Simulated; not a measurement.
# PdRb2Br6, a composed functional: a self-consistent calculation at fixed positions

Program: an electronic-structure code (development build), plane waves with its own PAW datasets. The cell matches entry 1010637 of the Crystallography Open Database, at 1.003 times its volume per atom.

## Input

Lengths are in Å, energies in eV and positions fractional. Keys for the starting density, mixing and convergence are left out.

```yaml
crystal:
  lattice:
    - [0.0, 5.015156, 5.015156]
    - [5.015156, 0.0, 5.015156]
    - [5.015156, 5.015156, 0.0]
  atoms:
    - { symbol: Pd, position: [0.0, 0.0, 0.0] }
    - { symbol: Rb, position: [0.25, 0.25, 0.25] }
    - { symbol: Rb, position: [0.75, 0.75, 0.75] }
    - { symbol: Br, position: [0.75, 0.25, 0.25] }
    - { symbol: Br, position: [0.25, 0.75, 0.25] }
    - { symbol: Br, position: [0.25, 0.75, 0.75] }
    - { symbol: Br, position: [0.75, 0.25, 0.75] }
    - { symbol: Br, position: [0.25, 0.25, 0.75] }
    - { symbol: Br, position: [0.75, 0.75, 0.25] }
kpoints:
  mp_grid: { grid: [3, 3, 3], shift: [0.0, 0.0, 0.0] }
magnetization:
  spin_polarized: false
scf:
  occupations: { method: fermi_dirac }
  lower_state_search: "off"
hamiltonian:
  pseudopotentials: { kind: paw }
  xc: { exchange: rpw86, correlation: lyp }
basis:
  ecutwfc: 420
```

## Result

- Free energy: -30536.1943 eV per cell, -3392.9105 eV per atom (its zero depends on the PAW datasets)
- Energy extrapolated to zero smearing: -30536.1734 eV per cell
- Valence electrons: 78
- k-points at the start of the run: 4
- Spin: not polarised

Electrons near each atom are the smooth valence density's integral over a sphere (radii in Å: Pd 1.40, Rb 1.40, Br 1.40). The spheres may overlap, only waves up to 11 Å⁻¹ are summed, and the values aren't ionic charges.

| Atom | Electrons |
|---|---|
| Pd 1 | 17.30 |
| Rb 2 | 7.45 |
| Rb 3 | 7.45 |
| Br 4 | 6.06 |
| Br 5 | 6.06 |
| Br 6 | 6.06 |
| Br 7 | 6.06 |
| Br 8 | 6.06 |
| Br 9 | 6.06 |

Long-wave Fourier components of the smooth valence density, as its integral over the cell times exp(-iG·r), in electrons:

| h k l | d, Å | Re | Im |
|---|---|---|---|
| 0 0 1 | 5.791 | 15.7 | 0.00 |
| 0 1 0 | 5.791 | 15.7 | 0.00 |
| 1 0 0 | 5.791 | 15.7 | 0.00 |
| 1 1 1 | 5.791 | 15.7 | 0.00 |
| 0 1 1 | 5.015 | 12.1 | 0.00 |
| 1 0 1 | 5.015 | 12.1 | 0.00 |
| 1 1 0 | 5.015 | 12.1 | 0.00 |
| 1 2 1 | 3.546 | 15.3 | 0.00 |
| 2 1 1 | 3.546 | 15.3 | 0.00 |
| 0 1 -1 | 3.546 | 15.3 | 0.00 |
| 1 0 -1 | 3.546 | 15.3 | 0.00 |
| 1 1 2 | 3.546 | 15.3 | 0.00 |
| 1 -1 0 | 3.546 | 15.3 | 0.00 |
| 1 2 2 | 3.024 | 11.7 | 0.00 |

This state isn't known to be the ground state.
